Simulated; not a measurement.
# Ag2Se4Al2, PBE: a self-consistent calculation at fixed positions

Program: an electronic-structure code (development build), plane waves with its own PAW datasets. The cell is disordered. It was generated, and needn't be a real material.

## Input

Lengths are in Å, energies in eV and positions fractional. Keys for the starting density, mixing and convergence are left out.

```yaml
crystal:
  lattice:
    - [5.962155, -0.065022, -1.143605]
    - [0.748649, 5.394472, 0.278353]
    - [0.581225, -0.517727, 6.551603]
  atoms:
    - { symbol: Ag, position: [0.770258, 0.218644, 0.490141] }
    - { symbol: Ag, position: [0.860559, 0.762163, 0.817303] }
    - { symbol: Se, position: [0.259679, 0.204698, 0.375145] }
    - { symbol: Se, position: [0.509018, 0.80669, 0.155886] }
    - { symbol: Se, position: [0.269908, 0.096748, 0.812224] }
    - { symbol: Se, position: [0.967799, 0.682366, 0.34399] }
    - { symbol: Al, position: [0.891055, 0.263759, 0.045982] }
    - { symbol: Al, position: [0.411475, 0.655049, 0.574425] }
kpoints:
  mp_grid: { grid: [3, 4, 3], shift: [0.0, 0.5, 0.5] }
magnetization:
  spin_polarized: false
scf:
  occupations: { method: fermi_dirac, width: 0.1217 }
  lower_state_search: "off"
hamiltonian:
  pseudopotentials: { kind: paw }
  xc: pbe
basis:
  ecutwfc: 420
```

## Result

- Free energy: -38129.5603 eV per cell, -4766.1950 eV per atom (its zero depends on the PAW datasets)
- Energy extrapolated to zero smearing: -38129.4556 eV per cell
- Valence electrons: 108
- k-points at the start of the run: 18
- Spin: not polarised

Electrons near each atom are the smooth valence density's integral over a sphere (radii in Å: Ag 1.40, Se 1.40, Al 1.40). The spheres may overlap, only waves up to 11 Å⁻¹ are summed, and the values aren't ionic charges.

| Atom | Electrons |
|---|---|
| Ag 1 | 17.79 |
| Ag 2 | 17.80 |
| Se 3 | 14.71 |
| Se 4 | 14.66 |
| Se 5 | 14.69 |
| Se 6 | 14.71 |
| Al 7 | 1.58 |
| Al 8 | 1.58 |

Long-wave Fourier components of the smooth valence density, as the integral over the cell of the density times exp(-iG·r), in electrons:

| h k l | d, Å | Re | Im |
|---|---|---|---|
| 0 0 1 | 6.565 | -14.7 | -6.03 |
| 1 0 0 | 6.002 | 9.89 | 5.24 |
| 0 1 0 | 5.417 | 17.9 | 4.45 |
| 1 0 -1 | 4.665 | -6.77 | -13.4 |
| 1 1 0 | 4.270 | -28.0 | -3.64 |
| 1 0 1 | 4.227 | -14.3 | 1.47 |
| 0 1 -1 | 4.186 | 2.56 | 16.6 |
| 0 1 1 | 4.171 | 7.28 | 33.7 |
| 1 -1 0 | 3.812 | 8.50 | -17.6 |
| 1 1 -1 | 3.705 | -8.59 | -11.3 |
| 1 1 1 | 3.466 | -15.1 | -9.35 |
| 1 -1 -1 | 3.386 | -3.12 | -9.67 |
| 0 0 2 | 3.282 | -11.5 | 30.4 |
| 1 -1 1 | 3.213 | 24.1 | 16.6 |

This state isn't known to be the ground state.
